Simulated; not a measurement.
# Au2Y2O4CuF, r2SCAN: a self-consistent calculation at fixed positions

Program: an electronic-structure code (development build), plane waves with its own PAW datasets. The cell is a stack of two films. It was generated, and needn't be a real material.

## Input

Lengths are in Å, energies in eV and positions fractional. Keys for the starting density, mixing and convergence are left out.

```yaml
crystal:
  lattice:
    - [3.165493, -0.011794, -0.010481]
    - [1.592959, -2.765248, 0.016035]
    - [-0.055028, -0.128985, 16.742254]
  atoms:
    - { symbol: Au, position: [0.075046, 0.567065, 0.772514] }
    - { symbol: Au, position: [0.400698, 0.901239, 0.350795] }
    - { symbol: "Y", position: [0.714543, 0.250712, 0.558424] }
    - { symbol: "Y", position: [0.719189, 0.236623, 0.141835] }
    - { symbol: O, position: [0.079801, 0.565903, 0.624032] }
    - { symbol: O, position: [0.393695, 0.905405, 0.202008] }
    - { symbol: O, position: [0.043609, 0.592047, 0.067876] }
    - { symbol: O, position: [0.418089, 0.910737, 0.494147] }
    - { symbol: Cu, position: [0.470612, 0.778725, 0.895892] }
    - { symbol: F, position: [0.790461, 0.138405, 0.931248] }
kpoints:
  mp_grid: { grid: [7, 6, 1], shift: [0.5, 0.0, 0.5] }
magnetization:
  spin_polarized: true
scf:
  occupations: { method: fermi_dirac }
hamiltonian:
  pseudopotentials: { kind: paw }
  xc: r2scan
basis:
  ecutwfc: 500
```

## Result

- Free energy: -43764.9678 eV per cell, -4376.4968 eV per atom (its zero depends on the PAW datasets)
- Energy extrapolated to zero smearing: -43764.8928 eV per cell
- Valence electrons: 110
- k-points at the start of the run: 22
- Spin: collinear
- Total spin moment of the cell: about -0.9 μB

Electrons near each atom are the smooth valence density's integral over a sphere (radii in Å: Au 1.40, Y 1.40, O 0.95, Cu 1.40, F 0.96). The spheres may overlap, only waves up to 11 Å⁻¹ are summed, and the values aren't ionic charges. The spin moments are the program's own, from other spheres that don't overlap.

| Atom | Electrons | Spin moment, μB |
|---|---|---|
| Au 1 | 17.66 | -0.03 |
| Au 2 | 17.52 | 0.00 |
| Y 3 | 9.62 | 0.00 |
| Y 4 | 9.55 | 0.00 |
| O 5 | 5.78 | -0.03 |
| O 6 | 5.80 | -0.06 |
| O 7 | 5.66 | -0.33 |
| O 8 | 5.78 | 0.00 |
| Cu 9 | 18.86 | -0.34 |
| F 10 | 6.78 | -0.07 |

Long-wave Fourier components of the smooth valence density, as its integral over the cell times exp(-iG·r), in electrons:

| h k l | d, Å | Re | Im |
|---|---|---|---|
| 0 0 1 | 16.741 | 6.56 | 9.12 |
| 0 0 2 | 8.370 | -3.02 | 15.3 |
| 0 0 3 | 5.580 | -12.0 | 7.36 |
| 0 0 4 | 4.185 | -19.4 | -5.99 |
| 0 0 5 | 3.348 | -8.29 | 28.1 |
| 0 0 6 | 2.790 | -11.1 | -6.97 |
| 0 1 0 | 2.759 | 4.77 | 19.6 |
| 1 1 0 | 2.755 | -4.94 | -12.3 |
| 1 0 0 | 2.737 | -12.6 | -7.27 |
| 0 1 1 | 2.729 | -10.1 | -13.8 |
| 1 1 1 | 2.719 | -8.39 | -2.07 |
| 1 1 -1 | 2.717 | 18.0 | 4.18 |
| 0 1 -1 | 2.716 | 1.63 | 23.7 |
| 1 0 -1 | 2.707 | 1.39 | -7.28 |

This state isn't known to be the ground state.
